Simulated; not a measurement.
# Os2Ga4, HSE06: a self-consistent calculation at fixed positions

Program: an electronic-structure code (development build), plane waves with its own PAW datasets. The cell is strained, with displaced atoms. It was generated, and needn't be a real material.

## Input

Lengths are in Å, energies in eV and positions fractional. Keys for the starting density, mixing and convergence are left out.

```yaml
crystal:
  lattice:
    - [0.063104, 4.815596, -0.01169]
    - [-0.101524, -2.418584, 4.340497]
    - [4.11475, 2.462661, -0.071778]
  atoms:
    - { symbol: Os, position: [0.026889, 0.019961, 0.022648], spin: 2.0 }
    - { symbol: Os, position: [0.255287, 0.476044, 0.465637], spin: 2.0 }
    - { symbol: Ga, position: [0.640986, 0.031287, 0.711694] }
    - { symbol: Ga, position: [0.34369, 0.004723, 0.291757] }
    - { symbol: Ga, position: [0.578164, 0.488318, 0.819308] }
    - { symbol: Ga, position: [0.898415, 0.487034, 0.182396] }
kpoints:
  mp_grid: { grid: [3, 3, 3], shift: [0, 0, 0] }
magnetization:
  spin_polarized: true
scf:
  occupations: { method: fermi_dirac, width: 0.0333 }
hamiltonian:
  pseudopotentials: { kind: paw }
  xc: hse06
basis:
  ecutwfc: 420
```

## Result

The hybrid ran on the mesh above. Its free energy and density were then corrected to a 5×4×5 mesh, by adding the change that a PBE run showed between the two meshes.

- Free energy: -37905.6086 eV per cell, -6317.6014 eV per atom (its zero depends on the PAW datasets)
- Valence electrons: 84
- k-points at the start of the run: 14
- Spin: collinear, with every site's spin moment under 0.01 μB

Electrons near each atom are the smooth valence density's integral over a sphere (radii in Å: Os 1.40, Ga 1.40). The spheres may overlap, only waves up to 11 Å⁻¹ are summed, and the values aren't ionic charges.

| Atom | Electrons |
|---|---|
| Os 1 | 15.03 |
| Os 2 | 14.97 |
| Ga 3 | 12.53 |
| Ga 4 | 12.62 |
| Ga 5 | 12.54 |
| Ga 6 | 12.52 |

Long-wave Fourier components of the smooth valence density, as its integral over the cell times exp(-iG·r), in electrons:

| h k l | d, Å | Re | Im |
|---|---|---|---|
| 0 1 0 | 4.333 | -0.10 | -7.43 |
| 0 0 1 | 4.080 | 3.66 | -4.19 |
| 1 -1 1 | 3.807 | 0.11 | -3.84 |
| 1 0 1 | 3.746 | -3.49 | -4.02 |
| 1 0 0 | 3.724 | -2.28 | -2.71 |
| 1 -1 0 | 3.688 | -0.18 | -2.58 |
| 0 1 -1 | 3.019 | 4.91 | -0.47 |
| 0 1 1 | 2.924 | 6.39 | 0.67 |
| 2 -1 1 | 2.407 | -0.72 | -0.30 |
| 1 -2 1 | 2.402 | -0.60 | -4.34 |
| 1 1 0 | 2.375 | -1.30 | -3.12 |
| 1 1 1 | 2.357 | -3.79 | 0.00 |
| 1 -2 0 | 2.348 | -5.74 | -0.55 |
| 1 -1 2 | 2.327 | 19.3 | 21.7 |

This state isn't known to be the ground state.
